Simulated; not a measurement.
# CdK2Se2O6, a composed functional: a self-consistent calculation at fixed positions

Program: an electronic-structure code (development build), plane waves with its own PAW datasets. The cell is a known structure type with other elements put in, then strained and with its atoms displaced. It was generated, and needn't be a real material.

## Input

Lengths are in Å, energies in eV and positions fractional. Keys for the starting density, mixing and convergence are left out.

```yaml
crystal:
  lattice:
    - [5.738403, 0.056792, -0.025185]
    - [-2.820018, 5.068807, 0.114256]
    - [-2.881522, 1.804514, 6.677269]
  atoms:
    - { symbol: Cd, position: [0.001604, 0.007379, 0.002814] }
    - { symbol: K, position: [0.81489, 0.197397, 0.417897] }
    - { symbol: K, position: [0.195651, 0.7863, 0.595871] }
    - { symbol: Se, position: [0.616147, 0.367395, 0.872123] }
    - { symbol: Se, position: [0.378703, 0.611876, 0.13876] }
    - { symbol: O, position: [0.754436, 0.24025, 0.783939] }
    - { symbol: O, position: [0.748443, 0.712206, 0.77971] }
    - { symbol: O, position: [0.286134, 0.268355, 0.776883] }
    - { symbol: O, position: [0.254705, 0.730001, 0.225418] }
    - { symbol: O, position: [0.700374, 0.754795, 0.22671] }
    - { symbol: O, position: [0.260225, 0.292388, 0.223212] }
kpoints:
  mp_grid: { grid: [4, 4, 3], shift: [0.0, 0.5, 0.0] }
magnetization:
  spin_polarized: false
scf:
  occupations: { method: fermi_dirac }
  lower_state_search: "off"
hamiltonian:
  pseudopotentials: { kind: paw }
  xc: { exchange: { rpbe: 0.24, b88: 0.76 }, correlation: lyp }
basis:
  ecutwfc: 420
```

## Result

- Free energy: -25726.7330 eV per cell, -2338.7939 eV per atom (its zero depends on the PAW datasets)
- Energy extrapolated to zero smearing: -25726.7330 eV per cell
- Valence electrons: 106
- k-points at the start of the run: 24
- Spin: not polarised

Electrons near each atom are the smooth valence density's integral over a sphere (radii in Å: Cd 1.40, K 1.40, Se 1.40, O 0.95). The spheres may overlap, only waves up to 11 Å⁻¹ are summed, and the values aren't ionic charges.

| Atom | Electrons |
|---|---|
| Cd 1 | 18.59 |
| K 2 | 7.80 |
| K 3 | 7.80 |
| Se 4 | 17.02 |
| Se 5 | 18.17 |
| O 6 | 5.74 |
| O 7 | 5.75 |
| O 8 | 5.82 |
| O 9 | 5.87 |
| O 10 | 5.86 |
| O 11 | 5.93 |

Long-wave Fourier components of the smooth valence density, as its integral over the cell times exp(-iG·r), in electrons:

| h k l | d, Å | Re | Im |
|---|---|---|---|
| 0 0 1 | 6.627 | 30.3 | -0.52 |
| 1 0 0 | 4.901 | -1.00 | -0.76 |
| 0 1 0 | 4.887 | -2.04 | -1.68 |
| 1 -1 -1 | 4.841 | -0.62 | 1.12 |
| 0 1 1 | 4.609 | 17.6 | -1.06 |
| 1 0 -1 | 4.475 | 16.3 | -0.75 |
| 1 -1 0 | 4.388 | 17.3 | 3.80 |
| 1 0 1 | 3.560 | -16.8 | 1.01 |
| 1 -1 -2 | 3.559 | -16.6 | -1.35 |
| 0 1 -1 | 3.488 | -15.5 | -2.99 |
| 0 0 2 | 3.313 | -9.97 | 0.12 |
| 0 1 2 | 3.197 | 46.9 | -1.74 |
| 1 0 -2 | 3.104 | 46.4 | 2.29 |
| 1 -1 1 | 3.061 | 45.7 | -1.92 |

This state isn't known to be the ground state.
